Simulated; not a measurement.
# Cu2F6, PBE +U: a self-consistent calculation at fixed positions

Program: an electronic-structure code (development build), plane waves with its own PAW datasets. The cell is a known structure type with other elements put in, at an estimated volume. It was generated, and needn't be a real material.

## Input

Lengths are in Å, energies in eV and positions fractional. Keys for the starting density, mixing and convergence are left out.

```yaml
crystal:
  lattice:
    - [2.59936205, 5.1987241, 2.59936205]
    - [2.59936205, 0.0, 2.59936205]
    - [-2.59936205, 0.0, 2.59936205]
  atoms:
    - { symbol: Cu, position: [0.0, 0.0, 0.0], spin: 1, spin_axis: [1.0, 0.0, 0.0] }
    - { symbol: Cu, position: [0.5, 0.0, 0.5], spin: 1, spin_axis: [-0.5, 0.86602, 0.0] }
    - { symbol: F, position: [0.0, 0.5, 0.5] }
    - { symbol: F, position: [0.5, 0.5, 0.0] }
    - { symbol: F, position: [0.25, 0.25, 0.0] }
    - { symbol: F, position: [0.75, 0.25, 0.5] }
    - { symbol: F, position: [0.25, 0.75, 0.5] }
    - { symbol: F, position: [0.75, 0.75, 0.0] }
kpoints:
  mp_grid: { grid: [4, 6, 5], shift: [0.0, 0.5, 0.5] }
magnetization:
  noncollinear: true
  spin_orbit: false
scf:
  occupations: { method: methfessel_paxton, width: 0.0891 }
hamiltonian:
  pseudopotentials: { kind: paw }
  xc: pbe
  hubbard:
    projectors: all-electron-ortho-atomic
    sites: [{ species: Cu, l: d, u_eff: 6.16 }]
basis:
  ecutwfc: 420
```

## Result

- Free energy: -18085.3055 eV per cell, -2260.6632 eV per atom (its zero depends on the PAW datasets)
- Energy extrapolated to zero smearing: -18085.3054 eV per cell
- Valence electrons: 80
- k-points at the start of the run: 60
- Spin: spinor wavefunctions
- Total spin moment of the cell: about (0.8, 2.3, -0.1) μB

Electrons near each atom are the smooth valence density's integral over a sphere (radii in Å: Cu 1.40, F 0.96). The spheres may overlap, only waves up to 11 Å⁻¹ are summed, and the values aren't ionic charges. The spin moments are the program's own, under a smooth weight round each atom that overlaps its neighbours', so an atom can show some of a neighbour's spin and they needn't add up to the total.

| Atom | Electrons | Spin moment (x, y, z), μB |
|---|---|---|
| Cu 1 | 17.80 | 0.17, 0.16, -0.01 |
| Cu 2 | 17.80 | -0.04, 0.23, -0.01 |
| F 3 | 6.54 | 0.18, 0.56, -0.01 |
| F 4 | 6.54 | 0.19, 0.55, -0.01 |
| F 5 | 6.66 | 0.12, 0.22, -0.01 |
| F 6 | 6.66 | 0.04, 0.25, -0.01 |
| F 7 | 6.66 | 0.04, 0.25, -0.01 |
| F 8 | 6.66 | 0.12, 0.22, -0.01 |

Eigenvalues of the Hubbard occupation matrices (spin and orbital together):

- Cu 1 3d: 0.17 0.99 0.99 0.99 0.99 1.00 1.00 1.00 1.00 1.00
- Cu 2 3d: 0.17 0.99 0.99 0.99 0.99 1.00 1.00 1.00 1.00 1.00

Long-wave Fourier components of the smooth valence density, as its integral over the cell times exp(-iG·r), in electrons:

| h k l | d, Å | Re | Im |
|---|---|---|---|
| 1 0 -1 | 3.002 | 17.8 | 0.00 |
| 2 1 0 | 3.002 | 17.8 | 0.00 |
| 0 1 0 | 3.002 | 17.9 | 0.00 |
| 1 0 1 | 3.002 | 17.8 | 0.00 |
| 1 1 1 | 2.599 | 16.7 | 0.00 |
| 1 1 -1 | 2.599 | 16.7 | 0.00 |
| 2 0 0 | 2.599 | 16.7 | 0.00 |
| 0 0 2 | 1.838 | 42.7 | 0.00 |
| 3 1 -1 | 1.838 | 42.7 | 0.00 |
| 1 -1 1 | 1.838 | 42.7 | 0.00 |
| 1 -1 -1 | 1.838 | 42.7 | 0.00 |
| 2 2 0 | 1.838 | 42.7 | 0.00 |
| 3 1 1 | 1.838 | 42.7 | 0.00 |
| 0 1 2 | 1.567 | 12.5 | 0.00 |

This state isn't known to be the ground state.
